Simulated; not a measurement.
# OsF6Pt, LDA with spin-orbit coupling: a self-consistent calculation at fixed positions

Program: an electronic-structure code (development build), plane waves with its own PAW datasets. The cell is a known structure type with other elements put in, at an estimated volume. It was generated, and needn't be a real material.

## Input

Lengths are in Å, energies in eV and positions fractional. Keys for the starting density, mixing and convergence are left out.

```yaml
crystal:
  lattice:
    - [4.620928, 0.0, 0.0]
    - [-0.577556, 4.58469, 0.0]
    - [-0.577556, -0.654874, 4.537685]
  atoms:
    - { symbol: Os, position: [0.0, 0.0, 0.0] }
    - { symbol: F, position: [0.717, 0.789, 0.103] }
    - { symbol: F, position: [0.103, 0.717, 0.789] }
    - { symbol: F, position: [0.789, 0.103, 0.717] }
    - { symbol: F, position: [0.283, 0.211, 0.897] }
    - { symbol: F, position: [0.897, 0.283, 0.211] }
    - { symbol: F, position: [0.211, 0.897, 0.283] }
    - { symbol: Pt, position: [0.5, 0.5, 0.5] }
kpoints:
  mp_grid: { grid: [4, 4, 4], shift: [0.5, 0.5, 0.5] }
magnetization:
  noncollinear: true
  spin_orbit: true
scf:
  occupations: { method: gaussian, width: 0.1574 }
hamiltonian:
  pseudopotentials: { kind: paw_fr }
  xc: lda
basis:
  ecutwfc: 420
```

## Result

- Free energy: -28173.8006 eV per cell, -3521.7251 eV per atom (its zero depends on the PAW datasets)
- Energy extrapolated to zero smearing: -28173.7612 eV per cell
- Valence electrons: 76
- k-points at the start of the run: 12
- Spin: spinor wavefunctions, with every site's spin moment under 0.01 μB

Electrons near each atom are the smooth valence density's integral over a sphere (radii in Å: Os 1.40, F 0.96, Pt 1.40). The spheres may overlap, only waves up to 11 Å⁻¹ are summed, and the values aren't ionic charges.

| Atom | Electrons |
|---|---|
| Os 1 | 19.46 |
| F 2 | 6.90 |
| F 3 | 6.90 |
| F 4 | 6.90 |
| F 5 | 6.90 |
| F 6 | 6.90 |
| F 7 | 6.90 |
| Pt 8 | 16.48 |

Long-wave Fourier components of the smooth valence density, as its integral over the cell times exp(-iG·r), in electrons:

| h k l | d, Å | Re | Im |
|---|---|---|---|
| 0 0 1 | 4.538 | 8.07 | 0.00 |
| 1 0 0 | 4.538 | 8.07 | 0.00 |
| 0 1 0 | 4.538 | 8.07 | 0.00 |
| 1 0 -1 | 3.466 | 19.4 | 0.00 |
| 0 1 -1 | 3.466 | 19.4 | 0.00 |
| 1 -1 0 | 3.466 | 19.4 | 0.00 |
| 0 1 1 | 3.001 | 21.8 | 0.00 |
| 1 0 1 | 3.001 | 21.8 | 0.00 |
| 1 1 0 | 3.001 | 21.8 | 0.00 |
| 1 1 -1 | 2.754 | 4.41 | 0.00 |
| 1 -1 1 | 2.754 | 4.41 | 0.00 |
| 1 -1 -1 | 2.754 | 4.41 | 0.00 |
| 1 1 1 | 2.311 | -22.6 | 0.00 |
| 0 0 2 | 2.269 | 0.65 | 0.00 |

This state isn't known to be the ground state.
